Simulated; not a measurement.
# Co2O4, r2SCAN +U: a self-consistent calculation at fixed positions

Program: an electronic-structure code (development build), plane waves with its own PAW datasets. The cell is a known structure type with other elements put in, at an estimated volume. It was generated, and needn't be a real material.

## Input

Lengths are in Å, energies in eV and positions fractional. Keys for the starting density, mixing and convergence are left out.

```yaml
crystal:
  lattice:
    - [4.50903572, 0.0, 0.0]
    - [0.0, 4.50903572, 0.0]
    - [0.0, 0.0, 2.96402219]
  atoms:
    - { symbol: Co, position: [0.0, 0.0, 0.0], spin: 5.0 }
    - { symbol: Co, position: [0.5, 0.5, 0.5], spin: -5.0 }
    - { symbol: O, position: [0.304, 0.304, 0.0] }
    - { symbol: O, position: [0.696, 0.696, 0.0] }
    - { symbol: O, position: [0.804, 0.196, 0.5] }
    - { symbol: O, position: [0.196, 0.804, 0.5] }
kpoints:
  mp_grid: { grid: [4, 4, 6], shift: [0.5, 0.5, 0.5] }
magnetization:
  spin_polarized: true
scf:
  occupations: { method: gaussian, width: 0.033 }
hamiltonian:
  pseudopotentials: { kind: paw }
  xc: r2scan
  hubbard:
    projectors: all-electron-ortho-atomic
    sites: [{ species: Co, l: d, u_eff: 2.13 }]
basis:
  ecutwfc: 500
```

## Result

- Free energy: -12529.8782 eV per cell, -2088.3130 eV per atom (its zero depends on the PAW datasets)
- Energy extrapolated to zero smearing: -12529.8780 eV per cell
- Valence electrons: 58
- k-points at the start of the run: 18
- Spin: collinear
- Total spin moment of the cell: about 2.0 μB

Electrons near each atom are the smooth valence density's integral over a sphere (radii in Å: Co 1.39, O 0.95). The spheres may overlap, only waves up to 11 Å⁻¹ are summed, and the values aren't ionic charges. The spin moments are the program's own, from other spheres that don't overlap.

| Atom | Electrons | Spin moment, μB |
|---|---|---|
| Co 1 | 17.38 | 0.24 |
| Co 2 | 17.38 | 0.24 |
| O 3 | 5.57 | 0.36 |
| O 4 | 5.57 | 0.36 |
| O 5 | 5.57 | 0.36 |
| O 6 | 5.57 | 0.36 |

Long-wave Fourier components of the smooth valence density, as the integral over the cell of the density times exp(-iG·r), in electrons:

| h k l | d, Å | Re | Im |
|---|---|---|---|
| 1 1 0 | 3.188 | 27.4 | 0.00 |
| 1 -1 0 | 3.188 | 27.4 | 0.00 |
| 0 1 1 | 2.477 | 17.2 | 0.00 |
| 0 1 -1 | 2.477 | 17.2 | 0.00 |
| 1 0 1 | 2.477 | 17.2 | 0.00 |
| 1 0 -1 | 2.477 | 17.2 | 0.00 |
| 0 2 0 | 2.255 | 10.2 | 0.00 |
| 2 0 0 | 2.255 | 10.2 | 0.00 |
| 1 1 1 | 2.171 | -11.7 | 0.00 |
| 1 1 -1 | 2.171 | -11.7 | 0.00 |
| 1 -1 1 | 2.171 | 11.7 | 0.00 |
| 1 -1 -1 | 2.171 | 11.7 | 0.00 |
| 1 2 0 | 2.017 | 7.15 | 0.00 |
| 1 -2 0 | 2.017 | -7.15 | 0.00 |

This state isn't known to be the ground state.
